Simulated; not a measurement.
# OsCl5, r2SCAN: a self-consistent calculation at fixed positions

Program: an electronic-structure code (development build), plane waves with its own PAW datasets. The system is an isolated atom, molecule or cluster in a periodic box.

## Input

Lengths are in Å, energies in eV and positions fractional. Keys for the starting density, mixing and convergence are left out.

```yaml
crystal:
  lattice:
    - [16.53705, 0.0, 0.0]
    - [0.0, 16.53705, 0.0]
    - [0.0, 0.0, 16.53705]
  atoms:
    - { symbol: Os, position: [0.5, 0.5, 0.5] }
    - { symbol: Cl, position: [0.64688689, 0.5, 0.5] }
    - { symbol: Cl, position: [0.426556555, 0.627207778, 0.5] }
    - { symbol: Cl, position: [0.426556555, 0.372792222, 0.5] }
    - { symbol: Cl, position: [0.5, 0.5, 0.64688689] }
    - { symbol: Cl, position: [0.5, 0.5, 0.35311311] }
kpoints:
  mp_grid: { grid: [1, 1, 1], shift: [0.0, 0.0, 0.0] }
magnetization:
  spin_polarized: false
scf:
  occupations: { method: gaussian, width: 0.0509 }
  lower_state_search: "off"
hamiltonian:
  pseudopotentials: { kind: paw }
  xc: r2scan
total_charge: 1
basis:
  ecutwfc: 500
```

## Result

- Free energy: -16807.4851 eV per cell, -2801.2475 eV per atom (its zero depends on the PAW datasets)
- Energy extrapolated to zero smearing: -16807.4563 eV per cell
- Valence electrons: 50
- k-points at the start of the run: 1
- Spin: not polarised

Electrons near each atom are the smooth valence density's integral over a sphere (radii in Å: Os 1.40, Cl 1.28). The spheres may overlap, only waves up to 11 Å⁻¹ are summed, and the values aren't ionic charges.

| Atom | Electrons |
|---|---|
| Os 1 | 14.25 |
| Cl 2 | 5.98 |
| Cl 3 | 5.98 |
| Cl 4 | 5.98 |
| Cl 5 | 6.01 |
| Cl 6 | 6.01 |

Long-wave Fourier components of the smooth valence density, as its integral over the cell times exp(-iG·r), in electrons:

| h k l | d, Å | Re | Im |
|---|---|---|---|
| 0 0 1 | 16.537 | -43.5 | 0.00 |
| 0 1 0 | 16.537 | -44.9 | 0.00 |
| 1 0 0 | 16.537 | -44.9 | -0.61 |
| 0 1 1 | 11.694 | 38.7 | 0.00 |
| 0 1 -1 | 11.694 | 38.7 | 0.00 |
| 1 0 1 | 11.694 | 38.7 | 0.59 |
| 1 0 -1 | 11.694 | 38.7 | 0.59 |
| 1 1 0 | 11.694 | 40.3 | -1.13 |
| 1 -1 0 | 11.694 | 40.3 | -1.13 |
| 1 1 1 | 9.548 | -34.4 | 1.10 |
| 1 1 -1 | 9.548 | -34.4 | 1.10 |
| 1 -1 1 | 9.548 | -34.4 | 1.10 |
| 1 -1 -1 | 9.548 | -34.4 | 1.10 |
| 0 0 2 | 8.268 | 29.6 | 0.00 |

This state isn't known to be the ground state.
